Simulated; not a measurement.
# S6Rb2KCr, r2SCAN +U: a self-consistent calculation at fixed positions

Program: an electronic-structure code (development build), plane waves with its own PAW datasets. The cell is a known structure type with other elements put in, then strained and with its atoms displaced. It was generated, and needn't be a real material.

## Input

Lengths are in Å, energies in eV and positions fractional. Keys for the starting density, mixing and convergence are left out.

```yaml
crystal:
  lattice:
    - [-0.019261, 4.859144, 4.828377]
    - [4.913443, -0.019412, 4.828529]
    - [4.903352, 4.849205, -0.009322]
  atoms:
    - { symbol: S, position: [0.776609, 0.197415, 0.257383] }
    - { symbol: S, position: [0.218701, 0.791448, 0.21924] }
    - { symbol: S, position: [0.209226, 0.794173, 0.773562] }
    - { symbol: S, position: [0.795711, 0.217204, 0.783069] }
    - { symbol: S, position: [0.211505, 0.247562, 0.782135] }
    - { symbol: S, position: [0.736661, 0.8268, 0.202183] }
    - { symbol: Rb, position: [0.260259, 0.260048, 0.260346] }
    - { symbol: Rb, position: [0.75525, 0.736871, 0.75861] }
    - { symbol: K, position: [0.507044, 0.501783, 0.501015] }
    - { symbol: Cr, position: [0.012044, 0.997398, 0.998894], spin: 3.0 }
kpoints:
  mp_grid: { grid: [3, 3, 3], shift: [0.5, 0.5, 0.5] }
magnetization:
  spin_polarized: true
scf:
  occupations: { method: cold, width: 0.0117 }
  lower_state_search: full
hamiltonian:
  pseudopotentials: { kind: paw }
  xc: r2scan
  hubbard:
    projectors: all-electron-ortho-atomic
    sites: [{ species: Cr, l: d, u_eff: 1.64 }]
    double_counting: amf
basis:
  ecutwfc: 500
```

## Result

- Free energy: -16919.2977 eV per cell, -1691.9298 eV per atom (its zero depends on the PAW datasets)
- Energy extrapolated to zero smearing: -16919.2978 eV per cell
- Valence electrons: 77
- k-points at the start of the run: 14
- Spin: collinear
- Total spin moment of the cell: about -3.0 μB

Electrons near each atom are the smooth valence density's integral over a sphere (radii in Å: S 1.32, Rb 1.40, K 1.40, Cr 1.40). The spheres may overlap, only waves up to 11 Å⁻¹ are summed, and the values aren't ionic charges. The spin moments are the program's own, from other spheres that don't overlap.

| Atom | Electrons | Spin moment, μB |
|---|---|---|
| S 1 | 5.24 | -0.53 |
| S 2 | 5.35 | -0.38 |
| S 3 | 5.33 | -0.38 |
| S 4 | 5.34 | -0.46 |
| S 5 | 5.31 | -0.40 |
| S 6 | 5.29 | -0.47 |
| Rb 7 | 7.48 | -0.01 |
| Rb 8 | 7.48 | -0.01 |
| K 9 | 8.09 | -0.02 |
| Cr 10 | 14.72 | 1.28 |

Eigenvalues of the Hubbard occupation matrices (spin up; spin down):

- Cr 10 3d: 0.52 0.57 0.59 0.68 0.88; 0.20 0.23 0.25 0.51 0.53

Long-wave Fourier components of the smooth valence density, as its integral over the cell times exp(-iG·r), in electrons:

| h k l | d, Å | Re | Im |
|---|---|---|---|
| 0 1 0 | 5.636 | 11.2 | -0.29 |
| 1 0 0 | 5.636 | 9.62 | -0.51 |
| 0 0 1 | 5.621 | 9.50 | 0.21 |
| 1 1 1 | 5.606 | 10.2 | -0.57 |
| 0 1 1 | 4.918 | 15.1 | -0.57 |
| 1 0 1 | 4.864 | 15.2 | 2.03 |
| 1 1 0 | 4.833 | 15.0 | 0.02 |
| 1 -1 0 | 3.469 | 20.0 | 0.74 |
| 1 0 -1 | 3.450 | 19.7 | -2.80 |
| 1 1 2 | 3.448 | 19.6 | -0.90 |
| 1 2 1 | 3.444 | 19.9 | -0.76 |
| 0 1 -1 | 3.432 | 20.3 | 3.22 |
| 2 1 1 | 3.425 | 19.5 | -3.38 |
| 1 -1 -1 | 2.964 | 2.75 | -1.07 |

This state isn't known to be the ground state.
